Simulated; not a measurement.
# O4K2Cr2, r2SCAN +U: a self-consistent calculation at fixed positions

Program: an electronic-structure code (development build), plane waves with its own PAW datasets. The cell is a known structure type with other elements put in, at an estimated volume. It was generated, and needn't be a real material.

## Input

Lengths are in Å, energies in eV and positions fractional. Keys for the starting density, mixing and convergence are left out.

```yaml
crystal:
  lattice:
    - [3.81378341, 0.0, 0.0]
    - [0.0, 3.81378341, 0.0]
    - [0.0, 0.0, 7.91377629]
  atoms:
    - { symbol: O, position: [0.75, 0.25, 0.0] }
    - { symbol: O, position: [0.25, 0.75, 0.0] }
    - { symbol: K, position: [0.25, 0.25, 0.6598] }
    - { symbol: K, position: [0.75, 0.75, 0.3402] }
    - { symbol: Cr, position: [0.25, 0.25, 0.0768], spin: 3.0 }
    - { symbol: Cr, position: [0.75, 0.75, 0.9232], spin: -3.0 }
    - { symbol: O, position: [0.25, 0.25, 0.3188] }
    - { symbol: O, position: [0.75, 0.75, 0.6812] }
kpoints:
  mp_grid: { grid: [5, 5, 3], shift: [0.5, 0.5, 0.0] }
magnetization:
  spin_polarized: true
scf:
  occupations: { method: fermi_dirac }
hamiltonian:
  pseudopotentials: { kind: paw }
  xc: r2scan
  hubbard:
    projectors: all-electron-ortho-atomic
    sites: [{ species: Cr, l: d, u: 2.57, j: 0.55 }]
basis:
  ecutwfc: 500
```

## Result

- Free energy: -12127.1432 eV per cell, -1515.8929 eV per atom (its zero depends on the PAW datasets)
- Energy extrapolated to zero smearing: -12127.1425 eV per cell
- Valence electrons: 70
- k-points at the start of the run: 12
- Spin: collinear
- Total spin moment of the cell: about 0.0 μB

Electrons near each atom are the smooth valence density's integral over a sphere (radii in Å: O 0.95, K 1.40, Cr 1.40). The spheres may overlap, only waves up to 11 Å⁻¹ are summed, and the values aren't ionic charges. The spin moments are the program's own, from other spheres that don't overlap.

| Atom | Electrons | Spin moment, μB |
|---|---|---|
| O 1 | 5.82 | 0.00 |
| O 2 | 5.82 | 0.00 |
| K 3 | 7.90 | 0.00 |
| K 4 | 7.90 | 0.00 |
| Cr 5 | 13.87 | 2.35 |
| Cr 6 | 13.87 | -2.35 |
| O 7 | 5.63 | 0.06 |
| O 8 | 5.63 | -0.06 |

Long-wave Fourier components of the smooth valence density, as the integral over the cell of the density times exp(-iG·r), in electrons:

| h k l | d, Å | Re | Im |
|---|---|---|---|
| 0 0 1 | 7.914 | 20.8 | 0.00 |
| 0 0 2 | 3.957 | 10.2 | 0.00 |
| 0 1 1 | 3.436 | -8.84 | 0.00 |
| 0 1 -1 | 3.436 | 8.84 | 0.00 |
| 1 0 1 | 3.436 | -8.84 | 0.00 |
| 1 0 -1 | 3.436 | 8.84 | 0.00 |
| 0 1 2 | 2.746 | -16.3 | 0.00 |
| 0 1 -2 | 2.746 | 16.3 | 0.00 |
| 1 0 2 | 2.746 | -16.3 | 0.00 |
| 1 0 -2 | 2.746 | 16.3 | 0.00 |
| 1 1 0 | 2.697 | -26.3 | 0.00 |
| 1 -1 0 | 2.697 | 26.3 | 0.00 |
| 0 0 3 | 2.638 | 27.4 | 0.00 |
| 1 1 1 | 2.553 | 1.28 | 0.00 |

This state isn't known to be the ground state.
